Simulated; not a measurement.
# Li4Mn2Si2O8, a composed functional: a self-consistent calculation at fixed positions

Program: an electronic-structure code (development build), plane waves with its own PAW datasets. The cell is a slab in vacuum. It was generated, and needn't be a real material.

## Input

Lengths are in Å, energies in eV and positions fractional. Keys for the starting density, mixing and convergence are left out.

```yaml
crystal:
  lattice:
    - [4.912875, 0.0, 0.0]
    - [-0.038821, -5.514175, 0.0]
    - [0.0, 0.0, 16.090071]
  atoms:
    - { symbol: Li, position: [0.011795, 0.813876, 0.262906] }
    - { symbol: Li, position: [0.51559, 0.161905, 0.261443] }
    - { symbol: Li, position: [0.996955, 0.836165, 0.055446] }
    - { symbol: Li, position: [0.487452, 0.182154, 0.063389] }
    - { symbol: Mn, position: [0.002857, 0.31603, 0.150806], spin: 4.5 }
    - { symbol: Mn, position: [0.482919, 0.636058, 0.359611], spin: 4.5 }
    - { symbol: Si, position: [0.009854, 0.303186, 0.362914] }
    - { symbol: Si, position: [0.485991, 0.668774, 0.162338] }
    - { symbol: O, position: [0.166439, 0.672812, 0.161401] }
    - { symbol: O, position: [0.68448, 0.306305, 0.358996] }
    - { symbol: O, position: [0.577163, 0.381867, 0.155771] }
    - { symbol: O, position: [0.102771, 0.600699, 0.354174] }
    - { symbol: O, position: [0.116496, 0.184203, 0.274381] }
    - { symbol: O, position: [0.60007, 0.817827, 0.237035] }
    - { symbol: O, position: [0.097597, 0.160582, 0.045782] }
    - { symbol: O, position: [0.597038, 0.815969, 0.075586] }
kpoints:
  mp_grid: { grid: [4, 3, 1], shift: [0.0, 0.0, 0.0] }
magnetization:
  spin_polarized: true
scf:
  occupations: { method: fermi_dirac }
hamiltonian:
  pseudopotentials: { kind: paw }
  xc:
    exchange: { pbe: { weight: 1.0, kappa: 0.659, mu: 0.2018 } }
    correlation: pbesol
basis:
  ecutwfc: 420
```

## Result

- Free energy: -14419.8464 eV per cell, -901.2404 eV per atom (its zero depends on the PAW datasets)
- Energy extrapolated to zero smearing: -14419.7706 eV per cell
- Valence electrons: 98
- k-points at the start of the run: 7
- Spin: collinear
- Total spin moment of the cell: about 8.1 μB

Electrons near each atom are the smooth valence density's integral over a sphere (radii in Å: Li 1.40, Mn 1.40, Si 1.40, O 0.95). The spheres may overlap, only waves up to 11 Å⁻¹ are summed, and the values aren't ionic charges. The spin moments are the program's own, from other spheres that don't overlap.

| Atom | Electrons | Spin moment, μB |
|---|---|---|
| Li 1 | 3.41 | 0.00 |
| Li 2 | 3.48 | 0.00 |
| Li 3 | 3.26 | 0.00 |
| Li 4 | 3.28 | 0.00 |
| Mn 5 | 14.18 | 3.38 |
| Mn 6 | 14.20 | 3.67 |
| Si 7 | 5.84 | -0.06 |
| Si 8 | 7.56 | 0.00 |
| O 9 | 5.86 | 0.03 |
| O 10 | 5.81 | -0.01 |
| O 11 | 5.80 | 0.01 |
| O 12 | 5.79 | 0.01 |
| O 13 | 5.77 | -0.02 |
| O 14 | 5.85 | 0.04 |
| O 15 | 5.54 | -0.06 |
| O 16 | 5.70 | -0.07 |

Long-wave Fourier components of the smooth valence density, as its integral over the cell times exp(-iG·r), in electrons:

| h k l | d, Å | Re | Im |
|---|---|---|---|
| 0 0 1 | 16.090 | 13.5 | -73.0 |
| 0 0 2 | 8.045 | -20.9 | -8.51 |
| 0 1 0 | 5.514 | -14.6 | -2.71 |
| 0 0 3 | 5.363 | 6.54 | -17.0 |
| 0 1 1 | 5.216 | 7.86 | 6.19 |
| 0 1 -1 | 5.216 | 10.5 | -20.9 |
| 1 0 0 | 4.913 | -0.19 | -2.98 |
| 1 0 1 | 4.699 | 7.32 | -0.15 |
| 1 0 -1 | 4.699 | 11.3 | -1.87 |
| 0 1 2 | 4.548 | -2.96 | -7.91 |
| 0 1 -2 | 4.548 | 16.5 | 6.75 |
| 1 0 2 | 4.193 | 0.62 | -11.6 |
| 1 0 -2 | 4.193 | 0.87 | 13.0 |
| 0 0 4 | 4.022 | -25.2 | -10.0 |

This state isn't known to be the ground state.
